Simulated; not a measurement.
# Mn2Ba2Tl2, PBE: a self-consistent calculation at fixed positions

Program: an electronic-structure code (development build), plane waves with its own PAW datasets. The cell is a known structure type with other elements put in, at an estimated volume. It was generated, and needn't be a real material.

## Input

Lengths are in Å, energies in eV and positions fractional. Keys for the starting density, mixing and convergence are left out.

```yaml
crystal:
  lattice:
    - [4.712458, 0.0, 0.0]
    - [0.0, 4.712458, 0.0]
    - [0.0, 0.0, 8.240444]
  atoms:
    - { symbol: Mn, position: [0.0, 0.0, 0.0] }
    - { symbol: Mn, position: [0.5, 0.5, 0.0] }
    - { symbol: Ba, position: [0.0, 0.5, 0.168] }
    - { symbol: Ba, position: [0.5, 0.0, 0.832] }
    - { symbol: Tl, position: [0.0, 0.5, 0.688] }
    - { symbol: Tl, position: [0.5, 0.0, 0.312] }
kpoints:
  mp_grid: { grid: [4, 4, 3], shift: [0.0, 0.0, 0.5] }
magnetization:
  spin_polarized: false
scf:
  occupations: { method: fermi_dirac }
  lower_state_search: "off"
hamiltonian:
  pseudopotentials: { kind: paw }
  xc: pbe
basis:
  ecutwfc: 420
```

## Result

- Free energy: -42578.5056 eV per cell, -7096.4176 eV per atom (its zero depends on the PAW datasets)
- Energy extrapolated to zero smearing: -42578.3129 eV per cell
- Valence electrons: 76
- k-points at the start of the run: 12
- Spin: not polarised

Electrons near each atom are the smooth valence density's integral over a sphere (radii in Å: Mn 1.40, Ba 1.40, Tl 1.40). The spheres may overlap, only waves up to 11 Å⁻¹ are summed, and the values aren't ionic charges.

| Atom | Electrons |
|---|---|
| Mn 1 | 14.40 |
| Mn 2 | 14.40 |
| Ba 3 | 7.64 |
| Ba 4 | 7.64 |
| Tl 5 | 11.22 |
| Tl 6 | 11.22 |

Long-wave Fourier components of the smooth valence density, as its integral over the cell times exp(-iG·r), in electrons:

| h k l | d, Å | Re | Im |
|---|---|---|---|
| 0 0 1 | 8.240 | 27.9 | 0.00 |
| 0 0 2 | 4.120 | 6.07 | 0.00 |
| 0 1 1 | 4.091 | 0.00 | -7.38 |
| 0 1 -1 | 4.091 | 0.00 | 7.38 |
| 1 0 1 | 4.091 | 0.00 | 7.38 |
| 1 0 -1 | 4.091 | 0.00 | -7.38 |
| 1 1 0 | 3.332 | -1.25 | 0.00 |
| 1 -1 0 | 3.332 | -1.25 | 0.00 |
| 0 1 2 | 3.102 | 0.00 | 16.3 |
| 0 1 -2 | 3.102 | 0.00 | -16.3 |
| 1 0 2 | 3.102 | 0.00 | -16.3 |
| 1 0 -2 | 3.102 | 0.00 | 16.3 |
| 1 1 1 | 3.089 | 23.1 | 0.00 |
| 1 1 -1 | 3.089 | 23.1 | 0.00 |

This state isn't known to be the ground state.
